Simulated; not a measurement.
# Ga3Y, PBEsol: a self-consistent calculation at fixed positions

Program: an electronic-structure code (development build), plane waves with its own PAW datasets. The cell is a known structure type with other elements put in, at an estimated volume. It was generated, and needn't be a real material.

## Input

Lengths are in Å, energies in eV and positions fractional. Keys for the starting density, mixing and convergence are left out.

```yaml
crystal:
  lattice:
    - [4.165537, 0.0, 0.0]
    - [0.0, 4.165537, 0.0]
    - [0.0, 0.0, 4.165537]
  atoms:
    - { symbol: Ga, position: [0.0, 0.5, 0.5] }
    - { symbol: Ga, position: [0.5, 0.0, 0.5] }
    - { symbol: Ga, position: [0.5, 0.5, 0.0] }
    - { symbol: "Y", position: [0.0, 0.0, 0.0] }
kpoints:
  mp_grid: { grid: [4, 4, 4], shift: [0.5, 0.5, 0.5] }
magnetization:
  spin_polarized: false
scf:
  occupations: { method: fermi_dirac }
  lower_state_search: "off"
hamiltonian:
  pseudopotentials: { kind: paw }
  xc: pbesol
basis:
  ecutwfc: 420
```

## Result

- Free energy: -15026.9236 eV per cell, -3756.7309 eV per atom (its zero depends on the PAW datasets)
- Energy extrapolated to zero smearing: -15026.8975 eV per cell
- Valence electrons: 50
- k-points at the start of the run: 4
- Spin: not polarised

Electrons near each atom are the smooth valence density's integral over a sphere (radii in Å: Ga 1.40, Y 1.40). The spheres may overlap, only waves up to 11 Å⁻¹ are summed, and the values aren't ionic charges.

| Atom | Electrons |
|---|---|
| Ga 1 | 12.07 |
| Ga 2 | 12.07 |
| Ga 3 | 12.07 |
| Y 4 | 9.12 |

Long-wave Fourier components of the smooth valence density, as its integral over the cell times exp(-iG·r), in electrons:

| h k l | d, Å | Re | Im |
|---|---|---|---|
| 0 0 1 | 4.165 | -3.27 | 0.00 |
| 0 1 0 | 4.165 | -3.27 | 0.00 |
| 1 0 0 | 4.165 | -3.27 | 0.00 |
| 0 1 1 | 2.946 | -3.89 | 0.00 |
| 0 1 -1 | 2.946 | -3.89 | 0.00 |
| 1 0 1 | 2.946 | -3.89 | 0.00 |
| 1 0 -1 | 2.946 | -3.89 | 0.00 |
| 1 1 0 | 2.946 | -3.89 | 0.00 |
| 1 -1 0 | 2.946 | -3.89 | 0.00 |
| 1 1 1 | 2.405 | 27.6 | 0.00 |
| 1 1 -1 | 2.405 | 27.6 | 0.00 |
| 1 -1 1 | 2.405 | 27.6 | 0.00 |
| 1 -1 -1 | 2.405 | 27.6 | 0.00 |
| 0 0 2 | 2.083 | 24.4 | 0.00 |

This state isn't known to be the ground state.
